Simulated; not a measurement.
# Br8B2P2, PBE with spin-orbit coupling: a self-consistent calculation at fixed positions

Program: an electronic-structure code (development build), plane waves with its own PAW datasets. The cell is a known structure type with other elements put in, then strained and with its atoms displaced. It was generated, and needn't be a real material.

## Input

Lengths are in Å, energies in eV and positions fractional. Keys for the starting density, mixing and convergence are left out.

```yaml
crystal:
  lattice:
    - [4.66987, 4.651077, -0.034827]
    - [4.56752, -4.548357, -0.122875]
    - [0.155215, -0.086974, -8.991465]
  atoms:
    - { symbol: Br, position: [0.226669, 0.164975, 0.823231] }
    - { symbol: Br, position: [0.778727, 0.832178, 0.309476] }
    - { symbol: Br, position: [0.15516, 0.239637, 0.183209] }
    - { symbol: Br, position: [0.846514, 0.768743, 0.681787] }
    - { symbol: Br, position: [0.621388, 0.286496, 0.033808] }
    - { symbol: Br, position: [0.401572, 0.726976, 0.523228] }
    - { symbol: Br, position: [0.26142, 0.612581, 0.965079] }
    - { symbol: Br, position: [0.725954, 0.385118, 0.483534] }
    - { symbol: B, position: [0.177333, 0.806014, 0.75169] }
    - { symbol: B, position: [0.819109, 0.181505, 0.247637] }
    - { symbol: P, position: [0.318966, 0.308223, 0.98714] }
    - { symbol: P, position: [0.682052, 0.705172, 0.489763] }
kpoints:
  mp_grid: { grid: [3, 3, 2], shift: [0.0, 0.0, 0.0] }
magnetization:
  noncollinear: true
  spin_orbit: true
scf:
  occupations: { method: fermi_dirac }
hamiltonian:
  pseudopotentials: { kind: paw_fr }
  xc: pbe
basis:
  ecutwfc: 420
```

## Result

- Free energy: -24075.0225 eV per cell, -2006.2519 eV per atom (its zero depends on the PAW datasets)
- Energy extrapolated to zero smearing: -24074.9321 eV per cell
- Valence electrons: 72
- k-points at the start of the run: 10
- Spin: spinor wavefunctions, with every site's spin moment under 0.01 μB

Electrons near each atom are the smooth valence density's integral over a sphere (radii in Å: Br 1.40, B 1.15, P 1.39). The spheres may overlap, only waves up to 11 Å⁻¹ are summed, and the values aren't ionic charges.

| Atom | Electrons |
|---|---|
| Br 1 | 6.53 |
| Br 2 | 6.54 |
| Br 3 | 6.34 |
| Br 4 | 6.33 |
| Br 5 | 6.36 |
| Br 6 | 6.54 |
| Br 7 | 6.43 |
| Br 8 | 6.30 |
| B 9 | 2.33 |
| B 10 | 2.31 |
| P 11 | 6.41 |
| P 12 | 6.56 |

Long-wave Fourier components of the smooth valence density, as its integral over the cell times exp(-iG·r), in electrons:

| h k l | d, Å | Re | Im |
|---|---|---|---|
| 0 0 1 | 8.986 | 0.31 | 0.16 |
| 1 0 0 | 6.591 | -2.85 | 0.63 |
| 0 1 0 | 6.442 | -4.60 | 0.15 |
| 1 0 1 | 5.341 | 9.81 | -17.7 |
| 0 1 1 | 5.333 | -8.55 | -18.1 |
| 1 0 -1 | 5.288 | -7.99 | -17.7 |
| 0 1 -1 | 5.144 | 7.40 | -17.2 |
| 1 1 0 | 4.616 | -0.68 | 0.17 |
| 1 -1 0 | 4.598 | 10.6 | 0.15 |
| 0 0 2 | 4.493 | 7.08 | 0.40 |
| 1 1 1 | 4.165 | -0.42 | 11.0 |
| 1 -1 -1 | 4.127 | -7.19 | -0.17 |
| 1 -1 1 | 4.061 | 6.78 | -0.80 |
| 1 1 -1 | 4.049 | 0.69 | 10.2 |

This state isn't known to be the ground state.
